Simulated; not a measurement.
# ErO2Rb, r2SCANh: a self-consistent calculation at fixed positions

Program: an electronic-structure code (development build), plane waves with its own PAW datasets. The cell is a known structure type with other elements put in, at an estimated volume. It was generated, and needn't be a real material.

## Input

Lengths are in Å, energies in eV and positions fractional. Keys for the starting density, mixing and convergence are left out.

```yaml
crystal:
  lattice:
    - [3.406273, 0.0, 0.0]
    - [-1.703136, 2.949921, 0.0]
    - [0.0, -1.96661, 6.366255]
  atoms:
    - { symbol: Er, position: [0.5, 0.0, 0.5], spin: 3.0 }
    - { symbol: O, position: [0.223, 0.446, 0.669] }
    - { symbol: O, position: [0.777, 0.554, 0.331] }
    - { symbol: Rb, position: [0.0, 0.0, 0.0] }
kpoints:
  mp_grid: { grid: [4, 4, 2], shift: [0, 0, 0] }
magnetization:
  spin_polarized: true
scf:
  occupations: { method: fermi_dirac }
hamiltonian:
  pseudopotentials: { kind: paw }
  xc: r2scanh
basis:
  ecutwfc: 500
```

## Result

The hybrid ran on the mesh above. Its free energy and density were then corrected to a 6×6×3 mesh, by adding the change that an r2SCAN run showed between the two meshes.

- Free energy: -16519.1220 eV per cell, -4129.7805 eV per atom (its zero depends on the PAW datasets)
- Valence electrons: 43
- k-points at the start of the run: 14
- Spin: collinear
- Total spin moment of the cell: about 3.0 μB

Electrons near each atom are the smooth valence density's integral over a sphere (radii in Å: Er 1.40, O 0.95, Rb 1.40). The spheres may overlap, only waves up to 11 Å⁻¹ are summed, and the values aren't ionic charges. The spin moments are the program's own, from other spheres that don't overlap.

| Atom | Electrons | Spin moment, μB |
|---|---|---|
| Er 1 | 20.11 | 2.96 |
| O 2 | 5.76 | 0.00 |
| O 3 | 5.76 | 0.00 |
| Rb 4 | 7.54 | 0.00 |

Long-wave Fourier components of the smooth valence density, as its integral over the cell times exp(-iG·r), in electrons:

| h k l | d, Å | Re | Im |
|---|---|---|---|
| 0 0 1 | 6.366 | -17.9 | 0.00 |
| 0 0 2 | 3.183 | 14.3 | 0.00 |
| 0 1 -1 | 2.915 | -8.55 | 0.00 |
| 1 0 0 | 2.915 | -8.55 | 0.00 |
| 1 -1 0 | 2.915 | -8.55 | 0.00 |
| 0 1 0 | 2.818 | 9.28 | 0.00 |
| 1 -1 1 | 2.818 | 9.28 | 0.00 |
| 1 0 -1 | 2.818 | 9.28 | 0.00 |
| 0 1 -2 | 2.510 | 22.2 | 0.00 |
| 1 0 1 | 2.510 | 22.2 | 0.00 |
| 1 -1 -1 | 2.510 | 22.2 | 0.00 |
| 0 1 1 | 2.335 | -3.62 | 0.00 |
| 1 0 -2 | 2.335 | -3.62 | 0.00 |
| 1 -1 2 | 2.335 | -3.62 | 0.00 |

This state isn't known to be the ground state. A hybrid can settle in a wrong state on a partly filled d or f shell, so these values are doubtful.
